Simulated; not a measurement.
# Lu2Te2O2, a composed functional: a self-consistent calculation at fixed positions

Program: an electronic-structure code (development build), plane waves with its own PAW datasets. The cell is a known structure type with other elements put in, then strained and with its atoms displaced. It was generated, and needn't be a real material.

## Input

Lengths are in Å, energies in eV and positions fractional. Keys for the starting density, mixing and convergence are left out.

```yaml
crystal:
  lattice:
    - [3.877007, 0.042365, -0.073997]
    - [0.042365, 3.997896, 0.047165]
    - [-0.13531, 0.086247, 7.352694]
  atoms:
    - { symbol: Lu, position: [0.214534, 0.249959, 0.178416] }
    - { symbol: Lu, position: [0.728364, 0.75316, 0.820128] }
    - { symbol: Te, position: [0.264862, 0.259209, 0.648672] }
    - { symbol: Te, position: [0.7553, 0.739194, 0.373445] }
    - { symbol: O, position: [0.768309, 0.239875, 0.015296] }
    - { symbol: O, position: [0.248878, 0.800168, 0.015099] }
kpoints:
  mp_grid: { grid: [5, 5, 3], shift: [0.5, 0.5, 0.0] }
magnetization:
  spin_polarized: false
scf:
  occupations: { method: fermi_dirac }
  lower_state_search: "off"
hamiltonian:
  pseudopotentials: { kind: paw }
  xc: { exchange: { pbe: 0.62, b88: 0.38 }, correlation: pbe }
basis:
  ecutwfc: 420
```

## Result

- Free energy: -44609.3923 eV per cell, -7434.8987 eV per atom (its zero depends on the PAW datasets)
- Energy extrapolated to zero smearing: -44609.3228 eV per cell
- Valence electrons: 94
- k-points at the start of the run: 38
- Spin: not polarised

Electrons near each atom are the smooth valence density's integral over a sphere (radii in Å: Lu 1.40, Te 1.40, O 0.95). The spheres may overlap, only waves up to 11 Å⁻¹ are summed, and the values aren't ionic charges.

| Atom | Electrons |
|---|---|
| Lu 1 | 23.04 |
| Lu 2 | 22.84 |
| Te 3 | 14.18 |
| Te 4 | 14.13 |
| O 5 | 5.65 |
| O 6 | 5.62 |

Long-wave Fourier components of the smooth valence density, as its integral over the cell times exp(-iG·r), in electrons:

| h k l | d, Å | Re | Im |
|---|---|---|---|
| 0 0 1 | 7.347 | 12.7 | 0.28 |
| 0 1 0 | 3.996 | 0.88 | -0.27 |
| 1 0 0 | 3.874 | 1.60 | 0.31 |
| 0 0 2 | 3.674 | -17.5 | -1.71 |
| 0 1 1 | 3.547 | -14.8 | -1.34 |
| 1 0 -1 | 3.482 | 18.6 | 5.89 |
| 0 1 -1 | 3.476 | 20.4 | -1.70 |
| 1 0 1 | 3.375 | -15.2 | -8.18 |
| 1 1 0 | 2.813 | -41.6 | -6.11 |
| 1 -1 0 | 2.751 | 40.9 | 4.36 |
| 0 1 2 | 2.738 | -40.5 | 1.79 |
| 1 0 -2 | 2.718 | 41.3 | 5.49 |
| 0 1 -2 | 2.673 | 42.9 | 2.10 |
| 1 1 -1 | 2.636 | 8.10 | -2.57 |

This state isn't known to be the ground state.
